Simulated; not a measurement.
# NH3, LC-ωPBE: a self-consistent calculation at fixed positions

Program: an electronic-structure code (development build), plane waves with its own PAW datasets. The system is an isolated atom, molecule or cluster in a periodic box.

## Input

Lengths are in Å, energies in eV and positions fractional. Keys for the starting density, mixing and convergence are left out.

```yaml
crystal:
  lattice:
    - [11.341116, 0.0, 0.0]
    - [0.0, 10.949888, 0.0]
    - [0.0, 0.0, 11.759127]
  atoms:
    - { symbol: "N", position: [0.460768461, 0.518942987, 0.495505305] }
    - { symbol: H, position: [0.446563368, 0.465742143, 0.569310965] }
    - { symbol: H, position: [0.553436632, 0.53748136, 0.493801874] }
    - { symbol: H, position: [0.446604633, 0.46251864, 0.430689035] }
kpoints:
  mp_grid: { grid: [1, 1, 1], shift: [0, 0, 0] }
magnetization:
  spin_polarized: true
scf:
  occupations: { method: fermi_dirac, width: 0.0261 }
hamiltonian:
  pseudopotentials: { kind: paw }
  xc: lc_wpbe
total_charge: 1
basis:
  ecutwfc: 420
```

## Result

- Free energy: -424.5428 eV per cell, -106.1357 eV per atom (its zero depends on the PAW datasets)
- Valence electrons: 7
- k-points at the start of the run: 1
- Spin: collinear
- Total spin moment of the cell: about 1.0 μB

Electrons near each atom are the smooth valence density's integral over a sphere (radii in Å: N 1.02, H 0.66). The spheres may overlap, only waves up to 11 Å⁻¹ are summed, and the values aren't ionic charges. The spin moments are the program's own, from other spheres that don't overlap.

| Atom | Electrons | Spin moment, μB |
|---|---|---|
| N 1 | 5.10 | 0.25 |
| H 2 | 0.84 | 0.00 |
| H 3 | 0.82 | 0.00 |
| H 4 | 0.97 | 0.00 |

Long-wave Fourier components of the smooth valence density, as its integral over the cell times exp(-iG·r), in electrons:

| h k l | d, Å | Re | Im |
|---|---|---|---|
| 0 0 1 | 11.759 | -6.71 | -0.16 |
| 1 0 0 | 11.341 | -6.57 | -1.39 |
| 0 1 0 | 10.950 | -6.73 | 0.42 |
| 1 0 1 | 8.163 | 6.27 | 1.47 |
| 1 0 -1 | 8.163 | 6.32 | 1.16 |
| 0 1 1 | 8.014 | 6.46 | -0.27 |
| 0 1 -1 | 8.014 | 6.44 | -0.58 |
| 1 1 0 | 7.877 | 6.30 | 0.94 |
| 1 -1 0 | 7.877 | 6.33 | 1.74 |
| 1 1 1 | 6.545 | -6.03 | -1.01 |
| 1 1 -1 | 6.545 | -6.06 | -0.72 |
| 1 -1 1 | 6.545 | -6.03 | -1.83 |
| 1 -1 -1 | 6.545 | -6.10 | -1.53 |
| 0 0 2 | 5.880 | 5.91 | 0.30 |

This state isn't known to be the ground state.
